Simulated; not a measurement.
# Ga4Th4, r2SCAN: a self-consistent calculation at fixed positions

Program: an electronic-structure code (development build), plane waves with its own PAW datasets. The cell is a known structure type with other elements put in, at an estimated volume. It was generated, and needn't be a real material.

## Input

Lengths are in Å, energies in eV and positions fractional. Keys for the starting density, mixing and convergence are left out.

```yaml
crystal:
  lattice:
    - [8.510759, 0.0, 0.0]
    - [0.0, 4.186621, 0.0]
    - [0.0, 0.0, 6.183561]
  atoms:
    - { symbol: Ga, position: [0.038, 0.25, 0.627] }
    - { symbol: Ga, position: [0.462, 0.75, 0.127] }
    - { symbol: Ga, position: [0.538, 0.25, 0.873] }
    - { symbol: Ga, position: [0.962, 0.75, 0.373] }
    - { symbol: Th, position: [0.1791, 0.25, 0.1169] }
    - { symbol: Th, position: [0.3209, 0.75, 0.6169] }
    - { symbol: Th, position: [0.6791, 0.25, 0.3831] }
    - { symbol: Th, position: [0.8209, 0.75, 0.8831] }
kpoints:
  mp_grid: { grid: [2, 4, 3], shift: [0.0, 0.5, 0.0] }
magnetization:
  spin_polarized: false
scf:
  occupations: { method: fermi_dirac }
  lower_state_search: "off"
hamiltonian:
  pseudopotentials: { kind: paw }
  xc: r2scan
basis:
  ecutwfc: 500
```

## Result

- Free energy: -68143.9307 eV per cell, -8517.9913 eV per atom (its zero depends on the PAW datasets)
- Energy extrapolated to zero smearing: -68143.8157 eV per cell
- Valence electrons: 100
- k-points at the start of the run: 8
- Spin: not polarised

Electrons near each atom are the smooth valence density's integral over a sphere (radii in Å: Ga 1.40, Th 1.40). The spheres may overlap, only waves up to 11 Å⁻¹ are summed, and the values aren't ionic charges.

| Atom | Electrons |
|---|---|
| Ga 1 | 12.13 |
| Ga 2 | 12.13 |
| Ga 3 | 12.13 |
| Ga 4 | 12.13 |
| Th 5 | 8.42 |
| Th 6 | 8.42 |
| Th 7 | 8.42 |
| Th 8 | 8.42 |

Long-wave Fourier components of the smooth valence density, as its integral over the cell times exp(-iG·r), in electrons:

| h k l | d, Å | Re | Im |
|---|---|---|---|
| 1 0 1 | 5.003 | -20.7 | 0.00 |
| 1 0 -1 | 5.003 | -20.7 | 0.00 |
| 2 0 0 | 4.255 | 21.7 | 0.00 |
| 2 0 1 | 3.506 | 2.75 | 0.00 |
| 2 0 -1 | 3.506 | -2.75 | 0.00 |
| 0 1 1 | 3.467 | 15.3 | 0.00 |
| 0 1 -1 | 3.467 | -15.3 | 0.00 |
| 1 1 1 | 3.211 | -4.98 | 0.00 |
| 1 1 -1 | 3.211 | -4.98 | 0.00 |
| 1 -1 1 | 3.211 | 4.98 | 0.00 |
| 1 -1 -1 | 3.211 | 4.98 | 0.00 |
| 0 0 2 | 3.092 | 0.46 | 0.00 |
| 2 1 0 | 2.984 | -28.0 | 0.00 |
| 2 -1 0 | 2.984 | 28.0 | 0.00 |

This state isn't known to be the ground state.
